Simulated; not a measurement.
# As2Rh2Hg2, r2SCAN: a self-consistent calculation at fixed positions

Program: an electronic-structure code (development build), plane waves with its own PAW datasets. The cell is a known structure type with other elements put in, then strained and with its atoms displaced. It was generated, and needn't be a real material.

## Input

Lengths are in Å, energies in eV and positions fractional. Keys for the starting density, mixing and convergence are left out.

```yaml
crystal:
  lattice:
    - [3.92749, -0.039852, -0.069838]
    - [-0.039852, 3.848129, 0.006454]
    - [-0.127994, 0.011828, 7.155446]
  atoms:
    - { symbol: As, position: [0.998289, 0.505266, 0.186577] }
    - { symbol: As, position: [0.497663, 0.005035, 0.810611] }
    - { symbol: Rh, position: [0.999296, 0.991524, 0.002362] }
    - { symbol: Rh, position: [0.491885, 0.504196, 0.002529] }
    - { symbol: Hg, position: [0.996684, 0.499441, 0.643868] }
    - { symbol: Hg, position: [0.502712, 0.99291, 0.359832] }
kpoints:
  mp_grid: { grid: [5, 5, 3], shift: [0.0, 0.0, 0.0] }
magnetization:
  spin_polarized: false
scf:
  occupations: { method: methfessel_paxton, width: 0.2953 }
  lower_state_search: "off"
hamiltonian:
  pseudopotentials: { kind: paw }
  xc: r2scan
basis:
  ecutwfc: 500
```

## Result

- Free energy: -50215.3331 eV per cell, -8369.2222 eV per atom (its zero depends on the PAW datasets)
- Energy extrapolated to zero smearing: -50215.3358 eV per cell
- Valence electrons: 104
- k-points at the start of the run: 38
- Spin: not polarised

Electrons near each atom are the smooth valence density's integral over a sphere (radii in Å: As 1.40, Rh 1.40, Hg 1.40). The spheres may overlap, only waves up to 11 Å⁻¹ are summed, and the values aren't ionic charges.

| Atom | Electrons |
|---|---|
| As 1 | 14.65 |
| As 2 | 14.55 |
| Rh 3 | 16.78 |
| Rh 4 | 16.77 |
| Hg 5 | 18.59 |
| Hg 6 | 18.58 |

Long-wave Fourier components of the smooth valence density, as its integral over the cell times exp(-iG·r), in electrons:

| h k l | d, Å | Re | Im |
|---|---|---|---|
| 0 0 1 | 7.152 | 18.6 | -0.12 |
| 1 0 0 | 3.925 | 0.02 | -0.07 |
| 0 1 0 | 3.848 | -0.03 | 1.64 |
| 0 0 2 | 3.576 | 2.60 | -0.89 |
| 1 0 -1 | 3.494 | 0.24 | -2.40 |
| 0 1 1 | 3.392 | 0.74 | -0.78 |
| 1 0 1 | 3.390 | 0.64 | 0.51 |
| 0 1 -1 | 3.384 | -1.59 | 1.97 |
| 1 -1 0 | 2.776 | -22.4 | -0.06 |
| 1 1 0 | 2.720 | -22.1 | 0.59 |
| 1 0 -2 | 2.692 | -0.47 | 34.8 |
| 0 1 2 | 2.623 | 0.18 | 35.1 |
| 0 1 -2 | 2.616 | 0.36 | -33.7 |
| 1 -1 -1 | 2.612 | 25.0 | 0.16 |

This state isn't known to be the ground state.
